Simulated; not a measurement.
# YbGe5Co, r2SCAN: a self-consistent calculation at fixed positions

Program: an electronic-structure code (development build), plane waves with its own PAW datasets. The cell is a known structure type with other elements put in, at an estimated volume. It was generated, and needn't be a real material.

## Input

Lengths are in Å, energies in eV and positions fractional. Keys for the starting density, mixing and convergence are left out.

```yaml
crystal:
  lattice:
    - [4.202426, 0.0, 0.0]
    - [0.0, 4.202426, 0.0]
    - [0.0, 0.0, 6.851641]
  atoms:
    - { symbol: Yb, position: [0.0, 0.0, 0.0] }
    - { symbol: Ge, position: [0.5, 0.5, 0.0] }
    - { symbol: Ge, position: [0.5, 0.0, 0.30469] }
    - { symbol: Ge, position: [0.0, 0.5, 0.30469] }
    - { symbol: Ge, position: [0.5, 0.0, 0.69531] }
    - { symbol: Ge, position: [0.0, 0.5, 0.69531] }
    - { symbol: Co, position: [0.0, 0.0, 0.5] }
kpoints:
  mp_grid: { grid: [4, 4, 3], shift: [0.5, 0.5, 0.5] }
magnetization:
  spin_polarized: false
scf:
  occupations: { method: fermi_dirac }
  lower_state_search: standard
hamiltonian:
  pseudopotentials: { kind: paw }
  xc: r2scan
basis:
  ecutwfc: 500
```

## Result

- Free energy: -40452.8309 eV per cell, -5778.9758 eV per atom (its zero depends on the PAW datasets)
- Energy extrapolated to zero smearing: -40452.7577 eV per cell
- Valence electrons: 111
- k-points at the start of the run: 6
- Spin: not polarised

Electrons near each atom are the smooth valence density's integral over a sphere (radii in Å: Yb 1.40, Ge 1.40, Co 1.39). The spheres may overlap, only waves up to 11 Å⁻¹ are summed, and the values aren't ionic charges.

| Atom | Electrons |
|---|---|
| Yb 1 | 22.15 |
| Ge 2 | 12.84 |
| Ge 3 | 13.01 |
| Ge 4 | 13.01 |
| Ge 5 | 13.01 |
| Ge 6 | 13.01 |
| Co 7 | 17.15 |

Long-wave Fourier components of the smooth valence density, as its integral over the cell times exp(-iG·r), in electrons:

| h k l | d, Å | Re | Im |
|---|---|---|---|
| 0 0 1 | 6.852 | 1.56 | 0.00 |
| 0 1 0 | 4.202 | 22.5 | 0.00 |
| 1 0 0 | 4.202 | 22.5 | 0.00 |
| 0 1 1 | 3.582 | -6.31 | 0.00 |
| 0 1 -1 | 3.582 | -6.31 | 0.00 |
| 1 0 1 | 3.582 | -6.31 | 0.00 |
| 1 0 -1 | 3.582 | -6.31 | 0.00 |
| 0 0 2 | 3.426 | 9.48 | 0.00 |
| 1 1 0 | 2.972 | 0.05 | 0.00 |
| 1 -1 0 | 2.972 | 0.05 | 0.00 |
| 1 1 1 | 2.726 | 24.8 | 0.00 |
| 1 1 -1 | 2.726 | 24.8 | 0.00 |
| 1 -1 1 | 2.726 | 24.8 | 0.00 |
| 1 -1 -1 | 2.726 | 24.8 | 0.00 |

This state isn't known to be the ground state.
